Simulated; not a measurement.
# Os4Te8, r2SCAN: a self-consistent calculation at fixed positions

Program: an electronic-structure code (development build), plane waves with its own PAW datasets. The cell is disordered. It was generated, and needn't be a real material.

## Input

Lengths are in Å, energies in eV and positions fractional. Keys for the starting density, mixing and convergence are left out.

```yaml
crystal:
  lattice:
    - [7.681017, -1.577634, 0.149216]
    - [0.578209, 4.873439, 1.410221]
    - [0.166398, 0.259313, 7.656598]
  atoms:
    - { symbol: Os, position: [0.204851, 0.715904, 0.803542] }
    - { symbol: Os, position: [0.027902, 0.149284, 0.907378] }
    - { symbol: Os, position: [0.626073, 0.060731, 0.763868] }
    - { symbol: Os, position: [0.951456, 0.053247, 0.559507] }
    - { symbol: Te, position: [0.680699, 0.388835, 0.375358] }
    - { symbol: Te, position: [0.995091, 0.751012, 0.297716] }
    - { symbol: Te, position: [0.706072, 0.040852, 0.140715] }
    - { symbol: Te, position: [0.332965, 0.257336, 0.544022] }
    - { symbol: Te, position: [0.463648, 0.629819, 0.081331] }
    - { symbol: Te, position: [0.14853, 0.310602, 0.21373] }
    - { symbol: Te, position: [0.825502, 0.617553, 0.996539] }
    - { symbol: Te, position: [0.506006, 0.802931, 0.487813] }
kpoints:
  mp_grid: { grid: [3, 4, 3], shift: [0.5, 0.0, 0.5] }
magnetization:
  spin_polarized: false
scf:
  occupations: { method: fermi_dirac, width: 0.0118 }
  lower_state_search: "off"
hamiltonian:
  pseudopotentials: { kind: paw }
  xc: r2scan
basis:
  ecutwfc: 500
```

## Result

- Free energy: -101529.4675 eV per cell, -8460.7890 eV per atom (its zero depends on the PAW datasets)
- Energy extrapolated to zero smearing: -101529.4647 eV per cell
- Valence electrons: 192
- k-points at the start of the run: 19
- Spin: not polarised

Electrons near each atom are the smooth valence density's integral over a sphere (radii in Å: Os 1.40, Te 1.40). The spheres may overlap, only waves up to 11 Å⁻¹ are summed, and the values aren't ionic charges.

| Atom | Electrons |
|---|---|
| Os 1 | 14.38 |
| Os 2 | 14.46 |
| Os 3 | 14.50 |
| Os 4 | 14.48 |
| Te 5 | 14.27 |
| Te 6 | 14.15 |
| Te 7 | 14.27 |
| Te 8 | 14.11 |
| Te 9 | 14.20 |
| Te 10 | 14.20 |
| Te 11 | 14.18 |
| Te 12 | 14.14 |

Long-wave Fourier components of the smooth valence density, as its integral over the cell times exp(-iG·r), in electrons:

| h k l | d, Å | Re | Im |
|---|---|---|---|
| 1 0 0 | 7.806 | 5.98 | 11.7 |
| 0 0 1 | 7.270 | 1.32 | -11.4 |
| 1 0 1 | 5.487 | 25.5 | 5.76 |
| 1 0 -1 | 5.167 | 1.12 | 9.23 |
| 0 1 0 | 4.833 | 12.0 | -0.09 |
| 0 1 1 | 4.776 | -10.3 | 35.9 |
| 1 -1 0 | 4.287 | 9.13 | 21.0 |
| 1 -1 -1 | 4.168 | -0.20 | 25.0 |
| 1 1 1 | 3.986 | -4.18 | 5.00 |
| 1 1 0 | 3.952 | 5.89 | 5.54 |
| 2 0 0 | 3.903 | 10.5 | -16.4 |
| 0 0 2 | 3.635 | 8.77 | -0.24 |
| 0 1 -1 | 3.544 | -10.8 | -8.13 |
| 2 0 1 | 3.528 | -14.8 | -9.22 |

This state isn't known to be the ground state.
